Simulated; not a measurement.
# Y4Te4In4S4, r2SCAN: a self-consistent calculation at fixed positions

Program: an electronic-structure code (development build), plane waves with its own PAW datasets. The cell is a known structure type with other elements put in, at an estimated volume. It was generated, and needn't be a real material.

## Input

Lengths are in Å, energies in eV and positions fractional. Keys for the starting density, mixing and convergence are left out.

```yaml
crystal:
  lattice:
    - [6.589044, 0.0, 0.0]
    - [0.0, 7.881087, 0.0]
    - [-0.666046, 0.0, 7.544681]
  atoms:
    - { symbol: "Y", position: [0.35383, 0.03108, 0.22166] }
    - { symbol: "Y", position: [0.64617, 0.53108, 0.27834] }
    - { symbol: "Y", position: [0.64617, 0.96892, 0.77834] }
    - { symbol: "Y", position: [0.35383, 0.46892, 0.72166] }
    - { symbol: Te, position: [0.12498, 0.39784, 0.27801] }
    - { symbol: Te, position: [0.87502, 0.89784, 0.22199] }
    - { symbol: Te, position: [0.87502, 0.60216, 0.72199] }
    - { symbol: Te, position: [0.12498, 0.10216, 0.77801] }
    - { symbol: In, position: [0.06688, 0.66396, 0.04289] }
    - { symbol: In, position: [0.93312, 0.16396, 0.45711] }
    - { symbol: In, position: [0.93312, 0.33604, 0.95711] }
    - { symbol: In, position: [0.06688, 0.83604, 0.54289] }
    - { symbol: S, position: [0.59187, 0.27128, 0.00154] }
    - { symbol: S, position: [0.40813, 0.77128, 0.49846] }
    - { symbol: S, position: [0.40813, 0.72872, 0.99846] }
    - { symbol: S, position: [0.59187, 0.22872, 0.50154] }
kpoints:
  mp_grid: { grid: [3, 3, 3], shift: [0.0, 0.0, 0.0] }
magnetization:
  spin_polarized: false
scf:
  occupations: { method: fermi_dirac }
  lower_state_search: "off"
hamiltonian:
  pseudopotentials: { kind: paw }
  xc: r2scan
basis:
  ecutwfc: 500
```

## Result

- Free energy: -69499.3597 eV per cell, -4343.7100 eV per atom (its zero depends on the PAW datasets)
- Energy extrapolated to zero smearing: -69499.2063 eV per cell
- Valence electrons: 184
- k-points at the start of the run: 10
- Spin: not polarised

Electrons near each atom are the smooth valence density's integral over a sphere (radii in Å: Y 1.40, Te 1.40, In 1.40, S 1.32). The spheres may overlap, only waves up to 11 Å⁻¹ are summed, and the values aren't ionic charges.

| Atom | Electrons |
|---|---|
| Y 1 | 8.71 |
| Y 2 | 8.71 |
| Y 3 | 8.71 |
| Y 4 | 8.71 |
| Te 5 | 14.33 |
| Te 6 | 14.33 |
| Te 7 | 14.33 |
| Te 8 | 14.33 |
| In 9 | 11.82 |
| In 10 | 11.82 |
| In 11 | 11.82 |
| In 12 | 11.82 |
| S 13 | 5.44 |
| S 14 | 5.44 |
| S 15 | 5.44 |
| S 16 | 5.44 |

Long-wave Fourier components of the smooth valence density, as its integral over the cell times exp(-iG·r), in electrons:

| h k l | d, Å | Re | Im |
|---|---|---|---|
| 1 0 0 | 6.564 | 42.3 | 0.00 |
| 0 1 1 | 5.450 | -10.6 | 0.00 |
| 0 1 -1 | 5.450 | -10.6 | 0.00 |
| 1 1 0 | 5.043 | -2.57 | 0.00 |
| 1 -1 0 | 5.043 | 2.57 | 0.00 |
| 1 1 -1 | 4.330 | -21.0 | 0.00 |
| 1 -1 -1 | 4.330 | -21.0 | 0.00 |
| 1 1 1 | 4.068 | -6.62 | 0.00 |
| 1 -1 1 | 4.068 | -6.62 | 0.00 |
| 0 2 0 | 3.941 | 5.96 | 0.00 |
| 0 0 2 | 3.772 | -20.8 | 0.00 |
| 0 2 1 | 3.493 | 23.0 | 0.00 |
| 0 2 -1 | 3.493 | -23.0 | 0.00 |
| 0 1 2 | 3.403 | 21.6 | 0.00 |

This state isn't known to be the ground state.
